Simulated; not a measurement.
# La2F2O2, LDA: a self-consistent calculation at fixed positions

Program: an electronic-structure code (development build), plane waves with its own PAW datasets. The cell is a slab in vacuum. It was generated, and needn't be a real material.

## Input

Lengths are in Å, energies in eV and positions fractional. Keys for the starting density, mixing and convergence are left out.

```yaml
crystal:
  lattice:
    - [4.250364, 0.0, 0.0]
    - [-2.57973, -6.597181, 0.0]
    - [0.0, 0.0, 18.57315621]
  atoms:
    - { symbol: La, position: [0.597217, 0.694724, 0.53903933] }
    - { symbol: La, position: [0.873819, 0.264447, 0.45400606] }
    - { symbol: F, position: [0.765388, 0.045322, 0.56449615] }
    - { symbol: F, position: [0.69822, 0.879784, 0.43550385] }
    - { symbol: O, position: [0.412929, 0.336466, 0.51988432] }
    - { symbol: O, position: [0.058143, 0.603589, 0.48056328] }
kpoints:
  mp_grid: { grid: [5, 3, 1], shift: [0.5, 0.0, 0.0] }
magnetization:
  spin_polarized: false
scf:
  occupations: { method: fermi_dirac }
hamiltonian:
  pseudopotentials: { kind: paw }
  xc: lda
basis:
  ecutwfc: 420
efield:
  axis: 3
  dipole_correction: true
  amplitude: 0.123
```

## Result

- Free energy: -14857.6853 eV per cell, -2476.2809 eV per atom (its zero depends on the PAW datasets)
- Energy extrapolated to zero smearing: -14857.6853 eV per cell
- Valence electrons: 48
- k-points at the start of the run: 8
- Spin: not polarised

Electrons near each atom are the smooth valence density's integral over a sphere (radii in Å: La 1.40, F 0.96, O 0.95). The spheres may overlap, only waves up to 11 Å⁻¹ are summed, and the values aren't ionic charges.

| Atom | Electrons |
|---|---|
| La 1 | 8.24 |
| La 2 | 8.19 |
| F 3 | 6.66 |
| F 4 | 6.67 |
| O 5 | 5.53 |
| O 6 | 5.58 |

Long-wave Fourier components of the smooth valence density, as the integral over the cell of the density times exp(-iG·r), in electrons:

| h k l | d, Å | Re | Im |
|---|---|---|---|
| 0 0 1 | 18.573 | -45.3 | -0.42 |
| 0 0 2 | 9.287 | 37.8 | 0.69 |
| 0 1 0 | 6.597 | 0.24 | 0.83 |
| 0 1 1 | 6.217 | 0.30 | -0.31 |
| 0 1 -1 | 6.217 | 0.68 | -1.12 |
| 0 0 3 | 6.191 | -27.2 | -0.74 |
| 0 1 2 | 5.378 | -2.20 | -0.33 |
| 0 1 -2 | 5.378 | -2.77 | 1.14 |
| 0 0 4 | 4.643 | 15.8 | 0.56 |
| 0 1 3 | 4.514 | 4.97 | 0.98 |
| 0 1 -3 | 4.514 | 5.44 | -0.88 |
| 1 -1 0 | 4.120 | 1.35 | 15.2 |
| 1 -1 1 | 4.022 | -1.08 | -11.6 |
| 1 -1 -1 | 4.022 | -1.45 | -16.0 |

This state isn't known to be the ground state.
